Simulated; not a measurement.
# S2TlSc, r2SCAN: a self-consistent calculation at fixed positions

Program: an electronic-structure code (development build), plane waves with its own PAW datasets. The cell is a known structure type with other elements put in, at an estimated volume. It was generated, and needn't be a real material.

## Input

Lengths are in Å, energies in eV and positions fractional. Keys for the starting density, mixing and convergence are left out.

```yaml
crystal:
  lattice:
    - [2.019024, 3.49705, 0.0]
    - [-2.019024, 3.49705, 0.0]
    - [0.0, 0.0, 6.595779]
  atoms:
    - { symbol: S, position: [0.3333, 0.3334, 0.776] }
    - { symbol: S, position: [0.6667, 0.6666, 0.2542] }
    - { symbol: Tl, position: [0.3333, 0.3334, 0.4126] }
    - { symbol: Sc, position: [0.0, 0.0, 0.0] }
kpoints:
  mp_grid: { grid: [5, 5, 3], shift: [0.0, 0.0, 0.0] }
magnetization:
  spin_polarized: false
scf:
  occupations: { method: gaussian, width: 0.0537 }
  lower_state_search: "off"
hamiltonian:
  pseudopotentials: { kind: paw }
  xc: r2scan
basis:
  ecutwfc: 500
```

## Result

- Free energy: -15413.8680 eV per cell, -3853.4670 eV per atom (its zero depends on the PAW datasets)
- Energy extrapolated to zero smearing: -15413.8680 eV per cell
- Valence electrons: 36
- k-points at the start of the run: 24
- Spin: not polarised

Electrons near each atom are the smooth valence density's integral over a sphere (radii in Å: S 1.32, Tl 1.40, Sc 1.40). The spheres may overlap, only waves up to 11 Å⁻¹ are summed, and the values aren't ionic charges.

| Atom | Electrons |
|---|---|
| S 1 | 5.40 |
| S 2 | 5.49 |
| Tl 3 | 11.55 |
| Sc 4 | 9.27 |

Long-wave Fourier components of the smooth valence density, as the integral over the cell of the density times exp(-iG·r), in electrons:

| h k l | d, Å | Re | Im |
|---|---|---|---|
| 0 0 1 | 6.596 | 0.63 | -5.85 |
| 0 1 0 | 3.497 | -0.38 | -6.95 |
| 1 0 0 | 3.497 | -0.38 | -6.95 |
| 1 1 0 | 3.497 | -0.38 | 6.95 |
| 0 0 2 | 3.298 | 4.13 | 7.93 |
| 0 1 1 | 3.090 | 10.8 | 6.68 |
| 0 1 -1 | 3.090 | 7.69 | 2.91 |
| 1 0 1 | 3.090 | 10.8 | 6.68 |
| 1 0 -1 | 3.090 | 7.69 | 2.91 |
| 1 1 1 | 3.090 | 7.69 | -2.91 |
| 1 1 -1 | 3.090 | 10.8 | -6.68 |
| 0 1 2 | 2.399 | 9.90 | -4.81 |
| 0 1 -2 | 2.399 | 0.98 | 0.48 |
| 1 0 2 | 2.399 | 9.90 | -4.81 |

This state isn't known to be the ground state.
